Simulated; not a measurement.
# NaCd4As3Sn2Au2Mg2, a composed functional: a self-consistent calculation at fixed positions

Program: an electronic-structure code (development build), plane waves with its own PAW datasets. The cell is a stack of two films. It was generated, and needn't be a real material.

## Input

Lengths are in Å, energies in eV and positions fractional. Keys for the starting density, mixing and convergence are left out.

```yaml
crystal:
  lattice:
    - [4.529857, -0.133047, 0.007478]
    - [2.380147, -3.826467, -0.079675]
    - [0.031993, 0.412079, 19.308266]
  atoms:
    - { symbol: Na, position: [0.763764, 0.412403, 0.394889] }
    - { symbol: Cd, position: [0.350188, 0.167681, 0.265151] }
    - { symbol: Cd, position: [0.087662, 0.755891, 0.52232] }
    - { symbol: Cd, position: [0.676352, 0.467675, 0.051905] }
    - { symbol: Cd, position: [0.066433, 0.751741, 0.173014] }
    - { symbol: As, position: [0.397627, 0.10581, 0.488906] }
    - { symbol: As, position: [0.059342, 0.811111, 0.302082] }
    - { symbol: As, position: [0.368756, 0.105912, 0.11045] }
    - { symbol: Sn, position: [0.709351, 0.743802, 0.751499] }
    - { symbol: Sn, position: [0.965203, 0.106296, 0.941784] }
    - { symbol: Au, position: [0.70659, 0.687026, 0.601042] }
    - { symbol: Au, position: [0.005909, 0.053828, 0.799542] }
    - { symbol: Mg, position: [0.004491, 0.095505, 0.644314] }
    - { symbol: Mg, position: [0.36894, 0.357626, 0.854279] }
kpoints:
  mp_grid: { grid: [5, 5, 1], shift: [0.5, 0.0, 0.5] }
magnetization:
  spin_polarized: false
scf:
  occupations: { method: fermi_dirac }
  lower_state_search: "off"
hamiltonian:
  pseudopotentials: { kind: paw }
  xc: { exchange: r2scan, correlation: pbesol }
basis:
  ecutwfc: 500
```

## Result

- Free energy: -91517.1286 eV per cell, -6536.9378 eV per atom (its zero depends on the PAW datasets)
- Energy extrapolated to zero smearing: -91517.0715 eV per cell
- Valence electrons: 220
- k-points at the start of the run: 13
- Spin: not polarised

Electrons near each atom are the smooth valence density's integral over a sphere (radii in Å: Na 1.40, Cd 1.40, As 1.40, Sn 1.40, Au 1.40, Mg 1.40). The spheres may overlap, only waves up to 11 Å⁻¹ are summed, and the values aren't ionic charges.

| Atom | Electrons |
|---|---|
| Na 1 | 8.24 |
| Cd 2 | 18.79 |
| Cd 3 | 19.01 |
| Cd 4 | 18.79 |
| Cd 5 | 18.78 |
| As 6 | 14.13 |
| As 7 | 14.26 |
| As 8 | 14.14 |
| Sn 9 | 12.31 |
| Sn 10 | 12.28 |
| Au 11 | 18.05 |
| Au 12 | 18.09 |
| Mg 13 | 9.05 |
| Mg 14 | 8.96 |

Long-wave Fourier components of the smooth valence density, as its integral over the cell times exp(-iG·r), in electrons:

| h k l | d, Å | Re | Im |
|---|---|---|---|
| 0 0 1 | 19.294 | -5.15 | -7.50 |
| 0 0 2 | 9.647 | -5.92 | -21.7 |
| 0 0 3 | 6.431 | -27.5 | 9.03 |
| 0 0 4 | 4.824 | 14.8 | -38.8 |
| 1 1 0 | 3.981 | 4.01 | -0.97 |
| 1 1 -1 | 3.914 | -4.31 | -18.4 |
| 1 1 1 | 3.885 | 42.5 | 1.95 |
| 0 0 5 | 3.859 | -9.50 | -2.37 |
| 1 0 0 | 3.775 | 25.1 | -6.88 |
| 0 1 0 | 3.752 | 26.1 | 8.27 |
| 1 0 1 | 3.724 | -35.2 | 12.5 |
| 0 1 -1 | 3.714 | -2.96 | -29.6 |
| 1 1 -2 | 3.705 | 16.2 | -32.3 |
| 1 0 -1 | 3.687 | 25.4 | -6.33 |

This state isn't known to be the ground state.
